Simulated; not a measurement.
# ReTmO6Ba2, PBE: a self-consistent calculation at fixed positions

Program: an electronic-structure code (development build), plane waves with its own PAW datasets. The cell matches entry 1534226 of the Crystallography Open Database, at 0.978 times its volume per atom.

## Input

Lengths are in Å, energies in eV and positions fractional. Keys for the starting density, mixing and convergence are left out.

```yaml
crystal:
  lattice:
    - [0.0, 4.139426, 4.139426]
    - [4.139426, 0.0, 4.139426]
    - [4.139426, 4.139426, 0.0]
  atoms:
    - { symbol: Re, position: [0.0, 0.0, 0.0] }
    - { symbol: Tm, position: [0.5, 0.5, 0.5] }
    - { symbol: O, position: [0.75, 0.25, 0.25] }
    - { symbol: O, position: [0.25, 0.75, 0.25] }
    - { symbol: O, position: [0.25, 0.75, 0.75] }
    - { symbol: O, position: [0.75, 0.25, 0.75] }
    - { symbol: O, position: [0.25, 0.25, 0.75] }
    - { symbol: O, position: [0.75, 0.75, 0.25] }
    - { symbol: Ba, position: [0.25, 0.25, 0.25] }
    - { symbol: Ba, position: [0.75, 0.75, 0.75] }
kpoints:
  mp_grid: { grid: [4, 4, 4], shift: [0.0, 0.0, 0.0] }
magnetization:
  spin_polarized: false
scf:
  occupations: { method: fermi_dirac }
  lower_state_search: "off"
hamiltonian:
  pseudopotentials: { kind: paw }
  xc: pbe
basis:
  ecutwfc: 420
```

## Result

- Free energy: -39092.3385 eV per cell, -3909.2339 eV per atom (its zero depends on the PAW datasets)
- Energy extrapolated to zero smearing: -39092.1601 eV per cell
- Valence electrons: 94
- k-points at the start of the run: 8
- Spin: not polarised

Electrons near each atom are the smooth valence density's integral over a sphere (radii in Å: Re 1.40, Tm 1.40, O 0.95, Ba 1.40). The spheres may overlap, only waves up to 11 Å⁻¹ are summed, and the values aren't ionic charges.

| Atom | Electrons |
|---|---|
| Re 1 | 13.73 |
| Tm 2 | 21.73 |
| O 3 | 5.69 |
| O 4 | 5.69 |
| O 5 | 5.69 |
| O 6 | 5.69 |
| O 7 | 5.69 |
| O 8 | 5.69 |
| Ba 9 | 7.38 |
| Ba 10 | 7.38 |

Long-wave Fourier components of the smooth valence density, as its integral over the cell times exp(-iG·r), in electrons:

| h k l | d, Å | Re | Im |
|---|---|---|---|
| 0 0 1 | 4.780 | -7.94 | 0.00 |
| 0 1 0 | 4.780 | -7.94 | 0.00 |
| 1 0 0 | 4.780 | -7.94 | 0.00 |
| 1 1 1 | 4.780 | -7.94 | 0.00 |
| 0 1 1 | 4.139 | 28.4 | 0.00 |
| 1 0 1 | 4.139 | 28.4 | 0.00 |
| 1 1 0 | 4.139 | 28.4 | 0.00 |
| 0 1 -1 | 2.927 | 21.0 | 0.00 |
| 1 0 -1 | 2.927 | 21.0 | 0.00 |
| 1 1 2 | 2.927 | 21.0 | 0.00 |
| 1 2 1 | 2.927 | 21.0 | 0.00 |
| 1 -1 0 | 2.927 | 21.0 | 0.00 |
| 2 1 1 | 2.927 | 21.0 | 0.00 |
| 1 1 -1 | 2.496 | -7.48 | 0.00 |

This state isn't known to be the ground state.
